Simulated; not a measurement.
# Tl2Ce2Sn2, r2SCAN +U: a self-consistent calculation at fixed positions

Program: an electronic-structure code (development build), plane waves with its own PAW datasets. The cell is a known structure type with other elements put in, at an estimated volume. It was generated, and needn't be a real material.

## Input

Lengths are in Å, energies in eV and positions fractional. Keys for the starting density, mixing and convergence are left out.

```yaml
crystal:
  lattice:
    - [2.437818, 4.22242, 0.0]
    - [-2.437818, 4.22242, 0.0]
    - [0.0, 0.0, 8.3672]
  symmetry: { detect: false, time_reversal: true }
  atoms:
    - { symbol: Tl, position: [0.3333, 0.3334, 0.25] }
    - { symbol: Tl, position: [0.6666, 0.6667, 0.75] }
    - { symbol: Ce, position: [0.0, 0.0, 0.0] }
    - { symbol: Ce, position: [0.0, 0.0, 0.5] }
    - { symbol: Sn, position: [0.3333, 0.3334, 0.75] }
    - { symbol: Sn, position: [0.6666, 0.6667, 0.25] }
kpoints:
  mp_grid: { grid: [4, 4, 2], shift: [0.0, 0.0, 0.5] }
magnetization:
  spin_polarized: false
scf:
  occupations: { method: fermi_dirac }
hamiltonian:
  pseudopotentials: { kind: paw }
  xc: r2scan
  hubbard:
    projectors: all-electron-ortho-atomic
    sites: [{ species: Ce, l: f, u: 7.68, j: 0.87 }]
basis:
  ecutwfc: 500
```

## Result

- Free energy: -48170.9090 eV per cell, -8028.4848 eV per atom (its zero depends on the PAW datasets)
- Energy extrapolated to zero smearing: -48170.7569 eV per cell
- Valence electrons: 78
- k-points at the start of the run: 16
- Spin: not polarised

Electrons near each atom are the smooth valence density's integral over a sphere (radii in Å: Tl 1.40, Ce 1.40, Sn 1.40). The spheres may overlap, only waves up to 11 Å⁻¹ are summed, and the values aren't ionic charges.

| Atom | Electrons |
|---|---|
| Tl 1 | 11.48 |
| Tl 2 | 11.48 |
| Ce 3 | 9.21 |
| Ce 4 | 9.21 |
| Sn 5 | 12.35 |
| Sn 6 | 12.35 |

Eigenvalues of the Hubbard occupation matrices (for one spin):

- Ce 3 4f: 0.00 0.00 0.00 0.00 0.00 0.00 0.47
- Ce 4 4f: 0.00 0.00 0.00 0.00 0.00 0.00 0.47

Long-wave Fourier components of the smooth valence density, as its integral over the cell times exp(-iG·r), in electrons:

| h k l | d, Å | Re | Im |
|---|---|---|---|
| 0 1 0 | 4.222 | -5.67 | 0.01 |
| 1 0 0 | 4.222 | -5.67 | -0.01 |
| 1 1 0 | 4.222 | -5.66 | 0.00 |
| 0 0 2 | 4.184 | -25.0 | 0.00 |
| 0 1 1 | 3.770 | 2.01 | 0.00 |
| 0 1 -1 | 3.770 | -2.00 | 0.00 |
| 1 0 1 | 3.770 | 2.01 | 0.00 |
| 1 0 -1 | 3.770 | -2.00 | 0.00 |
| 1 1 1 | 3.770 | -2.01 | 0.00 |
| 1 1 -1 | 3.770 | 2.00 | 0.00 |
| 0 1 2 | 2.972 | 23.6 | 0.00 |
| 0 1 -2 | 2.972 | 23.6 | 0.00 |
| 1 0 2 | 2.972 | 23.6 | 0.00 |
| 1 0 -2 | 2.972 | 23.6 | 0.00 |

This state isn't known to be the ground state.
